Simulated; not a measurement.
# Sr2Pd2O4, PBE: a self-consistent calculation at fixed positions

Program: an electronic-structure code (development build), plane waves with its own PAW datasets. The cell is a known structure type with other elements put in, then strained and with its atoms displaced. It was generated, and needn't be a real material.

## Input

Lengths are in Å, energies in eV and positions fractional. Keys for the starting density, mixing and convergence are left out.

```yaml
crystal:
  lattice:
    - [4.081503, -0.2098, 0.0712]
    - [2.347002, -6.200046, -0.04512]
    - [-0.103905, -0.080699, -5.792379]
  atoms:
    - { symbol: Sr, position: [0.312092, 0.382721, 0.749158] }
    - { symbol: Sr, position: [0.697023, 0.627017, 0.242138] }
    - { symbol: Pd, position: [0.989758, 0.030183, 0.749998] }
    - { symbol: Pd, position: [0.011131, 0.962447, 0.255182] }
    - { symbol: O, position: [0.122125, 0.761785, 0.004374] }
    - { symbol: O, position: [0.885948, 0.231666, 0.498884] }
    - { symbol: O, position: [0.883263, 0.235314, 0.002049] }
    - { symbol: O, position: [0.112762, 0.765394, 0.506711] }
kpoints:
  mp_grid: { grid: [5, 3, 3], shift: [0.5, 0.5, 0.0] }
magnetization:
  spin_polarized: false
scf:
  occupations: { method: fermi_dirac }
  lower_state_search: "off"
hamiltonian:
  pseudopotentials: { kind: paw }
  xc: pbe
basis:
  ecutwfc: 420
```

## Result

- Free energy: -23305.0100 eV per cell, -2913.1263 eV per atom (its zero depends on the PAW datasets)
- Energy extrapolated to zero smearing: -23305.0095 eV per cell
- Valence electrons: 80
- k-points at the start of the run: 23
- Spin: not polarised

Electrons near each atom are the smooth valence density's integral over a sphere (radii in Å: Sr 1.40, Pd 1.40, O 0.95). The spheres may overlap, only waves up to 11 Å⁻¹ are summed, and the values aren't ionic charges.

| Atom | Electrons |
|---|---|
| Sr 1 | 8.07 |
| Sr 2 | 8.08 |
| Pd 3 | 17.74 |
| Pd 4 | 17.80 |
| O 5 | 5.65 |
| O 6 | 5.65 |
| O 7 | 5.62 |
| O 8 | 5.67 |

Long-wave Fourier components of the smooth valence density, as its integral over the cell times exp(-iG·r), in electrons:

| h k l | d, Å | Re | Im |
|---|---|---|---|
| 0 1 0 | 6.069 | 22.1 | 1.07 |
| 0 0 1 | 5.788 | -0.16 | -0.01 |
| 0 1 1 | 4.253 | 13.9 | 0.01 |
| 0 1 -1 | 4.127 | -15.4 | 0.25 |
| 1 1 0 | 3.978 | 37.5 | 0.89 |
| 1 0 0 | 3.740 | 37.3 | -0.05 |
| 1 1 -1 | 3.320 | 5.74 | -1.09 |
| 1 1 1 | 3.238 | -6.32 | 0.15 |
| 1 0 -1 | 3.206 | -8.54 | 0.41 |
| 1 0 1 | 3.081 | 6.82 | -0.13 |
| 0 2 0 | 3.035 | 3.61 | 0.64 |
| 1 2 0 | 3.026 | 19.2 | 0.04 |
| 0 0 2 | 2.894 | -13.9 | -0.43 |
| 1 -1 0 | 2.731 | 17.7 | -0.37 |

This state isn't known to be the ground state.
